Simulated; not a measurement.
# Er2Cl6, r2SCAN: a self-consistent calculation at fixed positions

Program: an electronic-structure code (development build), plane waves with its own PAW datasets. The cell is strained, with displaced atoms. It was generated, and needn't be a real material.

## Input

Lengths are in Å, energies in eV and positions fractional. Keys for the starting density, mixing and convergence are left out.

```yaml
crystal:
  lattice:
    - [3.537439, 5.624011, -0.062686]
    - [3.232516, -5.447375, 0.116114]
    - [2.191449, 0.148275, -5.750444]
  atoms:
    - { symbol: Er, position: [0.172462, 0.851539, 0.993842] }
    - { symbol: Er, position: [0.803759, 0.184972, 0.998616] }
    - { symbol: Cl, position: [0.194233, 0.173598, 0.776916] }
    - { symbol: Cl, position: [0.747325, 0.733435, 0.249588] }
    - { symbol: Cl, position: [0.411117, 0.08494, 0.264821] }
    - { symbol: Cl, position: [0.909761, 0.563732, 0.771334] }
    - { symbol: Cl, position: [0.57397, 0.89525, 0.758793] }
    - { symbol: Cl, position: [0.106455, 0.418714, 0.226925] }
kpoints:
  mp_grid: { grid: [3, 4, 3], shift: [0.5, 0.5, 0.0] }
magnetization:
  spin_polarized: false
scf:
  occupations: { method: fermi_dirac }
  lower_state_search: standard
hamiltonian:
  pseudopotentials: { kind: paw }
  xc: r2scan
basis:
  ecutwfc: 500
```

## Result

- Free energy: -30711.6052 eV per cell, -3838.9506 eV per atom (its zero depends on the PAW datasets)
- Energy extrapolated to zero smearing: -30711.2269 eV per cell
- Valence electrons: 86
- k-points at the start of the run: 18
- Spin: not polarised

Electrons near each atom are the smooth valence density's integral over a sphere (radii in Å: Er 1.40, Cl 1.28). The spheres may overlap, only waves up to 11 Å⁻¹ are summed, and the values aren't ionic charges.

| Atom | Electrons |
|---|---|
| Er 1 | 20.13 |
| Er 2 | 20.03 |
| Cl 3 | 6.42 |
| Cl 4 | 6.21 |
| Cl 5 | 6.28 |
| Cl 6 | 6.36 |
| Cl 7 | 6.25 |
| Cl 8 | 6.22 |

Long-wave Fourier components of the smooth valence density, as its integral over the cell times exp(-iG·r), in electrons:

| h k l | d, Å | Re | Im |
|---|---|---|---|
| 0 0 1 | 5.765 | 40.4 | 0.74 |
| 1 0 0 | 5.595 | 16.2 | 0.56 |
| 1 -1 0 | 5.528 | -21.0 | -4.73 |
| 0 1 0 | 5.411 | 19.7 | -1.43 |
| 1 0 1 | 4.879 | 15.5 | 2.86 |
| 0 1 1 | 4.650 | 15.5 | 0.38 |
| 1 -1 1 | 4.056 | -18.9 | -4.42 |
| 1 -1 -1 | 3.927 | -19.5 | -1.86 |
| 1 0 -1 | 3.491 | 14.3 | -1.37 |
| 0 1 -1 | 3.487 | 15.6 | -4.49 |
| 1 1 1 | 3.305 | 33.4 | 0.35 |
| 2 -1 0 | 3.241 | -26.7 | -7.79 |
| 1 1 0 | 3.171 | 8.36 | -5.32 |
| 1 -2 0 | 3.134 | -25.3 | -9.66 |

This state isn't known to be the ground state.
